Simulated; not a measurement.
# Zr6In2, r2SCANh: a self-consistent calculation at fixed positions

Program: an electronic-structure code (development build), plane waves with its own PAW datasets. The cell is a known structure type with other elements put in, at an estimated volume. It was generated, and needn't be a real material.

## Input

Lengths are in Å, energies in eV and positions fractional. Keys for the starting density, mixing and convergence are left out.

```yaml
crystal:
  lattice:
    - [2.994393, 5.186436, 0.0]
    - [-2.994393, 5.186436, 0.0]
    - [0.0, 0.0, 4.784691]
  atoms:
    - { symbol: Zr, position: [0.833, 0.833, 0.25] }
    - { symbol: Zr, position: [0.167, 0.666, 0.75] }
    - { symbol: Zr, position: [0.334, 0.833, 0.25] }
    - { symbol: Zr, position: [0.167, 0.167, 0.75] }
    - { symbol: Zr, position: [0.833, 0.334, 0.25] }
    - { symbol: Zr, position: [0.666, 0.167, 0.75] }
    - { symbol: In, position: [0.3333, 0.3334, 0.25] }
    - { symbol: In, position: [0.6666, 0.6667, 0.75] }
kpoints:
  mp_grid: { grid: [2, 2, 3], shift: [0, 0, 0] }
magnetization:
  spin_polarized: false
scf:
  occupations: { method: fermi_dirac }
hamiltonian:
  pseudopotentials: { kind: paw }
  xc: r2scanh
basis:
  ecutwfc: 500
```

## Result

The hybrid ran on the mesh above. Its free energy and density were then corrected to a 4×4×4 mesh, by adding the change that an r2SCAN run showed between the two meshes.

- Free energy: -36391.7784 eV per cell, -4548.9723 eV per atom (its zero depends on the PAW datasets)
- Valence electrons: 98
- k-points at the start of the run: 6
- Spin: not polarised

Electrons near each atom are the smooth valence density's integral over a sphere (radii in Å: Zr 1.40, In 1.40). The spheres may overlap, only waves up to 11 Å⁻¹ are summed, and the values aren't ionic charges.

| Atom | Electrons |
|---|---|
| Zr 1 | 10.36 |
| Zr 2 | 10.36 |
| Zr 3 | 10.36 |
| Zr 4 | 10.36 |
| Zr 5 | 10.36 |
| Zr 6 | 10.36 |
| In 7 | 11.97 |
| In 8 | 11.97 |

Long-wave Fourier components of the smooth valence density, as the integral over the cell of the density times exp(-iG·r), in electrons:

| h k l | d, Å | Re | Im |
|---|---|---|---|
| 0 1 0 | 5.186 | -1.48 | 0.00 |
| 1 0 0 | 5.186 | -1.48 | 0.00 |
| 1 1 0 | 5.186 | -1.48 | 0.00 |
| 0 1 1 | 3.517 | -2.68 | 0.00 |
| 0 1 -1 | 3.517 | 2.68 | 0.00 |
| 1 0 1 | 3.517 | -2.68 | 0.00 |
| 1 0 -1 | 3.517 | 2.68 | 0.00 |
| 1 1 1 | 3.517 | 2.68 | 0.00 |
| 1 1 -1 | 3.517 | -2.68 | 0.00 |
| 1 -1 0 | 2.994 | 3.45 | 0.01 |
| 1 2 0 | 2.994 | 3.45 | 0.00 |
| 2 1 0 | 2.994 | 3.45 | 0.00 |
| 0 2 0 | 2.593 | -21.3 | 0.00 |
| 2 0 0 | 2.593 | -21.3 | 0.00 |

This state isn't known to be the ground state.
